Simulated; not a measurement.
# In2O6B2, r2SCAN: a self-consistent calculation at fixed positions

Program: an electronic-structure code (development build), plane waves with its own PAW datasets. The cell is a slab in vacuum. It was generated, and needn't be a real material.

## Input

Lengths are in Å, energies in eV and positions fractional. Keys for the starting density, mixing and convergence are left out.

```yaml
crystal:
  lattice:
    - [10.632609, 0.0, 0.0]
    - [1.297258, 4.432379, 0.0]
    - [0.0, 0.0, 9.233477]
  atoms:
    - { symbol: In, position: [0.625115, 0.820058, 0.165394] }
    - { symbol: In, position: [0.359064, 0.424494, 0.06106] }
    - { symbol: O, position: [0.490487, 0.741166, 0.019865] }
    - { symbol: O, position: [0.508847, 0.223218, 0.196504] }
    - { symbol: O, position: [0.977033, 0.89479, 0.117622] }
    - { symbol: O, position: [0.253453, 0.138383, 0.101993] }
    - { symbol: O, position: [0.752839, 0.382937, 0.117433] }
    - { symbol: O, position: [0.731697, 0.95785, 0.005825] }
    - { symbol: B, position: [0.992206, 0.609193, 0.106123] }
    - { symbol: B, position: [0.26663, 0.979403, 0.203847] }
kpoints:
  mp_grid: { grid: [2, 4, 1], shift: [0.0, 0.5, 0.0] }
magnetization:
  spin_polarized: false
scf:
  occupations: { method: fermi_dirac, width: 0.0347 }
  lower_state_search: "off"
hamiltonian:
  pseudopotentials: { kind: paw }
  xc: r2scan
basis:
  ecutwfc: 500
```

## Result

- Free energy: -14929.2957 eV per cell, -1492.9296 eV per atom (its zero depends on the PAW datasets)
- Energy extrapolated to zero smearing: -14929.2668 eV per cell
- Valence electrons: 68
- k-points at the start of the run: 4
- Spin: not polarised

Electrons near each atom are the smooth valence density's integral over a sphere (radii in Å: In 1.40, O 0.95, B 1.15). The spheres may overlap, only waves up to 11 Å⁻¹ are summed, and the values aren't ionic charges.

| Atom | Electrons |
|---|---|
| In 1 | 11.73 |
| In 2 | 11.41 |
| O 3 | 5.48 |
| O 4 | 5.66 |
| O 5 | 5.72 |
| O 6 | 6.03 |
| O 7 | 5.26 |
| O 8 | 5.27 |
| B 9 | 3.38 |
| B 10 | 4.15 |

Long-wave Fourier components of the smooth valence density, as the integral over the cell of the density times exp(-iG·r), in electrons:

| h k l | d, Å | Re | Im |
|---|---|---|---|
| 1 0 0 | 10.204 | -20.5 | 3.48 |
| 0 0 1 | 9.233 | 47.0 | -36.9 |
| 1 0 1 | 6.847 | -10.3 | 11.9 |
| 1 0 -1 | 6.847 | -15.5 | -9.33 |
| 2 0 0 | 5.102 | -1.71 | 1.31 |
| 0 0 2 | 4.617 | 9.77 | -39.2 |
| 1 1 0 | 4.560 | -7.06 | 6.68 |
| 2 0 1 | 4.466 | -6.55 | 3.77 |
| 2 0 -1 | 4.466 | 0.23 | 5.67 |
| 0 1 0 | 4.432 | 5.57 | 2.87 |
| 1 0 2 | 4.206 | -0.36 | 4.62 |
| 1 0 -2 | 4.206 | -2.67 | -11.0 |
| 1 1 1 | 4.089 | -1.02 | 11.0 |
| 1 1 -1 | 4.089 | -5.36 | -0.10 |

This state isn't known to be the ground state.
